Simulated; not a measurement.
# Hg2Cs4Cl4I4, r2SCAN: a self-consistent calculation at fixed positions

Program: an electronic-structure code (development build), plane waves with its own PAW datasets. The cell matches entry 4118585 of the Crystallography Open Database, at 1.016 times its volume per atom.

## Input

Lengths are in Å, energies in eV and positions fractional. Keys for the starting density, mixing and convergence are left out.

```yaml
crystal:
  lattice:
    - [8.05287457, 0.0, 0.0]
    - [0.0, 7.79770015, 0.0]
    - [-3.08427258, 0.0, 9.40298658]
  atoms:
    - { symbol: Hg, position: [0.74472, 0.1143, 0.18693] }
    - { symbol: Hg, position: [0.25528, 0.6143, 0.81307] }
    - { symbol: Cs, position: [0.1907, 0.116, 0.05028] }
    - { symbol: Cs, position: [0.8093, 0.616, 0.94972] }
    - { symbol: Cl, position: [0.9801, 0.8687, 0.2475] }
    - { symbol: Cl, position: [0.0199, 0.3687, 0.7525] }
    - { symbol: Cl, position: [0.9794, 0.3547, 0.2452] }
    - { symbol: Cl, position: [0.0206, 0.8547, 0.7548] }
    - { symbol: Cs, position: [0.19736, 0.115, 0.547] }
    - { symbol: Cs, position: [0.80264, 0.615, 0.453] }
    - { symbol: I, position: [0.60539, 0.1158, 0.90055] }
    - { symbol: I, position: [0.39461, 0.6158, 0.09945] }
    - { symbol: I, position: [0.60954, 0.1092, 0.40494] }
    - { symbol: I, position: [0.39046, 0.6092, 0.59506] }
kpoints:
  mp_grid: { grid: [3, 3, 2], shift: [0.0, 0.0, 0.5] }
magnetization:
  spin_polarized: false
scf:
  occupations: { method: fermi_dirac }
hamiltonian:
  pseudopotentials: { kind: paw }
  xc: r2scan
basis:
  ecutwfc: 500
```

## Result

- Free energy: -84866.0625 eV per cell, -6061.8616 eV per atom (its zero depends on the PAW datasets)
- Energy extrapolated to zero smearing: -84866.0625 eV per cell
- Valence electrons: 172
- k-points at the start of the run: 6
- Spin: not polarised

Electrons near each atom are the smooth valence density's integral over a sphere (radii in Å: Hg 1.40, Cs 1.40, Cl 1.28, I 1.40). The spheres may overlap, only waves up to 11 Å⁻¹ are summed, and the values aren't ionic charges.

| Atom | Electrons |
|---|---|
| Hg 1 | 18.55 |
| Hg 2 | 18.55 |
| Cs 3 | 6.68 |
| Cs 4 | 6.68 |
| Cl 5 | 6.21 |
| Cl 6 | 6.21 |
| Cl 7 | 6.22 |
| Cl 8 | 6.22 |
| Cs 9 | 6.68 |
| Cs 10 | 6.68 |
| I 11 | 15.10 |
| I 12 | 15.10 |
| I 13 | 15.10 |
| I 14 | 15.10 |

Long-wave Fourier components of the smooth valence density, as its integral over the cell times exp(-iG·r), in electrons:

| h k l | d, Å | Re | Im |
|---|---|---|---|
| 0 0 1 | 9.403 | 14.6 | 0.00 |
| 1 0 0 | 7.652 | -14.2 | 0.00 |
| 1 0 -1 | 7.120 | -35.7 | 0.00 |
| 0 1 1 | 6.002 | -21.1 | -25.2 |
| 0 1 -1 | 6.002 | 21.1 | 25.2 |
| 1 1 0 | 5.462 | 30.4 | 35.6 |
| 1 -1 0 | 5.462 | -30.4 | 35.6 |
| 1 1 -1 | 5.258 | 9.52 | 9.29 |
| 1 -1 -1 | 5.258 | -9.52 | 9.29 |
| 1 0 1 | 5.195 | 33.8 | 0.00 |
| 1 0 -2 | 4.714 | -8.57 | 0.00 |
| 0 0 2 | 4.702 | -7.97 | 0.00 |
| 1 1 1 | 4.323 | 7.18 | 8.11 |
| 1 -1 1 | 4.323 | -7.18 | 8.11 |

This state isn't known to be the ground state.
